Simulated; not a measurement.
# ScMn6Ge6, r2SCAN: a self-consistent calculation at fixed positions

Program: an electronic-structure code (development build), plane waves with its own PAW datasets. The cell is a known structure type with other elements put in, then strained and with its atoms displaced. It was generated, and needn't be a real material.

## Input

Lengths are in Å, energies in eV and positions fractional. Keys for the starting density, mixing and convergence are left out.

```yaml
crystal:
  lattice:
    - [5.408035, -0.021513, -0.00625]
    - [-2.722649, 4.534999, -0.033181]
    - [-0.009762, -0.065484, 8.227557]
  atoms:
    - { symbol: Sc, position: [0.992794, 0.98482, 0.013428] }
    - { symbol: Mn, position: [0.477063, 0.971733, 0.246512] }
    - { symbol: Mn, position: [0.514608, 0.504593, 0.267737] }
    - { symbol: Mn, position: [0.029266, 0.542353, 0.244201] }
    - { symbol: Mn, position: [0.013247, 0.511744, 0.734209] }
    - { symbol: Mn, position: [0.481861, 0.517641, 0.749543] }
    - { symbol: Mn, position: [0.44917, 0.990444, 0.737011] }
    - { symbol: Ge, position: [0.303383, 0.682879, 0.481027] }
    - { symbol: Ge, position: [0.660622, 0.357464, 0.476385] }
    - { symbol: Ge, position: [0.312452, 0.672255, 0.022777] }
    - { symbol: Ge, position: [0.699461, 0.361367, 0.997123] }
    - { symbol: Ge, position: [0.97987, 0.038376, 0.356452] }
    - { symbol: Ge, position: [0.965192, 0.011521, 0.646474] }
kpoints:
  mp_grid: { grid: [4, 4, 3], shift: [0.5, 0.0, 0.5] }
magnetization:
  spin_polarized: false
scf:
  occupations: { method: fermi_dirac }
  lower_state_search: "off"
hamiltonian:
  pseudopotentials: { kind: paw }
  xc: r2scan
basis:
  ecutwfc: 500
```

## Result

- Free energy: -51378.0542 eV per cell, -3952.1580 eV per atom (its zero depends on the PAW datasets)
- Energy extrapolated to zero smearing: -51377.7496 eV per cell
- Valence electrons: 185
- k-points at the start of the run: 24
- Spin: not polarised

Electrons near each atom are the smooth valence density's integral over a sphere (radii in Å: Sc 1.40, Mn 1.40, Ge 1.40). The spheres may overlap, only waves up to 11 Å⁻¹ are summed, and the values aren't ionic charges.

| Atom | Electrons |
|---|---|
| Sc 1 | 9.37 |
| Mn 2 | 14.95 |
| Mn 3 | 14.82 |
| Mn 4 | 15.02 |
| Mn 5 | 14.63 |
| Mn 6 | 14.45 |
| Mn 7 | 14.52 |
| Ge 8 | 13.29 |
| Ge 9 | 13.21 |
| Ge 10 | 13.33 |
| Ge 11 | 13.06 |
| Ge 12 | 13.01 |
| Ge 13 | 12.99 |

Long-wave Fourier components of the smooth valence density, as its integral over the cell times exp(-iG·r), in electrons:

| h k l | d, Å | Re | Im |
|---|---|---|---|
| 0 0 1 | 8.227 | -9.44 | -5.90 |
| 1 -1 0 | 4.659 | -20.8 | 1.49 |
| 1 0 0 | 4.625 | -11.6 | -5.95 |
| 0 1 0 | 4.524 | -18.8 | 9.14 |
| 0 0 2 | 4.113 | -26.7 | -1.25 |
| 1 -1 1 | 4.064 | -6.18 | -0.34 |
| 1 0 -1 | 4.050 | -3.63 | -2.12 |
| 1 -1 -1 | 4.043 | -6.64 | -5.06 |
| 1 0 1 | 4.014 | -1.63 | 1.53 |
| 0 1 -1 | 3.991 | -8.12 | 0.86 |
| 0 1 1 | 3.937 | -2.46 | 4.29 |
| 1 -1 2 | 3.093 | 4.02 | 1.13 |
| 1 0 -2 | 3.090 | 10.6 | 12.3 |
| 1 -1 -2 | 3.074 | -1.04 | -9.02 |

This state isn't known to be the ground state.
